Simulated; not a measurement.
# Pt3Pb, r2SCAN: a self-consistent calculation at fixed positions

Program: an electronic-structure code (development build), plane waves with its own PAW datasets. The cell matches entry 1523554 of the Crystallography Open Database, at 1.024 times its volume per atom.

## Input

Lengths are in Å, energies in eV and positions fractional. Keys for the starting density, mixing and convergence are left out.

```yaml
crystal:
  lattice:
    - [4.090929, 0.0, 0.0]
    - [0.0, 4.090929, 0.0]
    - [0.0, 0.0, 4.090929]
  atoms:
    - { symbol: Pt, position: [0.0, 0.5, 0.5] }
    - { symbol: Pt, position: [0.5, 0.0, 0.5] }
    - { symbol: Pt, position: [0.5, 0.5, 0.0] }
    - { symbol: Pb, position: [0.0, 0.0, 0.0] }
kpoints:
  mp_grid: { grid: [5, 5, 5], shift: [0.0, 0.0, 0.0] }
magnetization:
  spin_polarized: false
scf:
  occupations: { method: fermi_dirac }
  lower_state_search: "off"
hamiltonian:
  pseudopotentials: { kind: paw }
  xc: r2scan
basis:
  ecutwfc: 500
```

## Result

- Free energy: -49531.7161 eV per cell, -12382.9290 eV per atom (its zero depends on the PAW datasets)
- Energy extrapolated to zero smearing: -49531.6945 eV per cell
- Valence electrons: 68
- k-points at the start of the run: 10
- Spin: not polarised

Electrons near each atom are the smooth valence density's integral over a sphere (radii in Å: Pt 1.40, Pb 1.40). The spheres may overlap, only waves up to 11 Å⁻¹ are summed, and the values aren't ionic charges.

| Atom | Electrons |
|---|---|
| Pt 1 | 17.01 |
| Pt 2 | 17.01 |
| Pt 3 | 17.01 |
| Pb 4 | 12.15 |

Long-wave Fourier components of the smooth valence density, as its integral over the cell times exp(-iG·r), in electrons:

| h k l | d, Å | Re | Im |
|---|---|---|---|
| 0 0 1 | 4.091 | -3.95 | 0.00 |
| 0 1 0 | 4.091 | -3.95 | 0.00 |
| 1 0 0 | 4.091 | -3.95 | 0.00 |
| 0 1 1 | 2.893 | -3.34 | 0.00 |
| 0 1 -1 | 2.893 | -3.34 | 0.00 |
| 1 0 1 | 2.893 | -3.34 | 0.00 |
| 1 0 -1 | 2.893 | -3.34 | 0.00 |
| 1 1 0 | 2.893 | -3.34 | 0.00 |
| 1 -1 0 | 2.893 | -3.34 | 0.00 |
| 1 1 1 | 2.362 | 30.4 | 0.00 |
| 1 1 -1 | 2.362 | 30.4 | 0.00 |
| 1 -1 1 | 2.362 | 30.4 | 0.00 |
| 1 -1 -1 | 2.362 | 30.4 | 0.00 |
| 0 0 2 | 2.046 | 24.4 | 0.00 |

This state isn't known to be the ground state.
